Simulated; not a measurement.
# HoHSe4Tm4, r2SCAN: a self-consistent calculation at fixed positions

Program: an electronic-structure code (development build), plane waves with its own PAW datasets. The cell is a stack of two films. It was generated, and needn't be a real material.

## Input

Lengths are in Å, energies in eV and positions fractional. Keys for the starting density, mixing and convergence are left out.

```yaml
crystal:
  lattice:
    - [3.825192, 0.046139, -0.02777]
    - [1.952553, 3.32883, -0.100122]
    - [-0.132684, -0.475782, 18.267269]
  atoms:
    - { symbol: Ho, position: [0.300894, 0.634423, 0.040776] }
    - { symbol: H, position: [0.021951, 0.216326, 0.104375] }
    - { symbol: Se, position: [0.628734, 0.621728, 0.30399] }
    - { symbol: Se, position: [0.887779, 0.020529, 0.50548] }
    - { symbol: Se, position: [0.267061, 0.300404, 0.704465] }
    - { symbol: Se, position: [0.619999, 0.676183, 0.915581] }
    - { symbol: Tm, position: [0.865285, 0.978179, 0.191328] }
    - { symbol: Tm, position: [0.297006, 0.340423, 0.410285] }
    - { symbol: Tm, position: [0.565296, 0.64143, 0.612511] }
    - { symbol: Tm, position: [0.948474, 0.031685, 0.819621] }
kpoints:
  mp_grid: { grid: [6, 5, 1], shift: [0.5, 0.0, 0.5] }
magnetization:
  spin_polarized: false
scf:
  occupations: { method: fermi_dirac }
  lower_state_search: standard
hamiltonian:
  pseudopotentials: { kind: paw }
  xc: r2scan
basis:
  ecutwfc: 500
```

## Result

- Free energy: -84960.3460 eV per cell, -8496.0346 eV per atom (its zero depends on the PAW datasets)
- Energy extrapolated to zero smearing: -84959.5804 eV per cell
- Valence electrons: 178
- k-points at the start of the run: 15
- Spin: not polarised

Electrons near each atom are the smooth valence density's integral over a sphere (radii in Å: Ho 1.40, H 0.66, Se 1.40, Tm 1.40). The spheres may overlap, only waves up to 11 Å⁻¹ are summed, and the values aren't ionic charges.

| Atom | Electrons |
|---|---|
| Ho 1 | 18.96 |
| H 2 | 0.65 |
| Se 3 | 15.17 |
| Se 4 | 15.33 |
| Se 5 | 15.29 |
| Se 6 | 15.28 |
| Tm 7 | 20.88 |
| Tm 8 | 20.95 |
| Tm 9 | 20.98 |
| Tm 10 | 20.92 |

Long-wave Fourier components of the smooth valence density, as its integral over the cell times exp(-iG·r), in electrons:

| h k l | d, Å | Re | Im |
|---|---|---|---|
| 0 0 1 | 18.247 | -9.75 | 4.95 |
| 0 0 2 | 9.124 | -1.93 | 3.21 |
| 0 0 3 | 6.082 | -3.51 | 1.51 |
| 0 0 4 | 4.562 | -9.10 | 2.92 |
| 0 0 5 | 3.650 | 19.6 | -21.0 |
| 1 1 0 | 3.344 | 28.8 | 5.80 |
| 1 1 -1 | 3.311 | 0.27 | -1.37 |
| 0 1 0 | 3.302 | -1.68 | 13.8 |
| 0 1 -1 | 3.279 | 2.69 | 20.3 |
| 1 0 0 | 3.276 | -6.04 | 7.07 |
| 1 1 1 | 3.267 | 38.2 | -1.00 |
| 1 0 1 | 3.232 | 14.5 | 1.45 |
| 0 1 1 | 3.220 | 11.5 | 23.7 |
| 1 0 -1 | 3.216 | 4.20 | 1.87 |

This state isn't known to be the ground state.
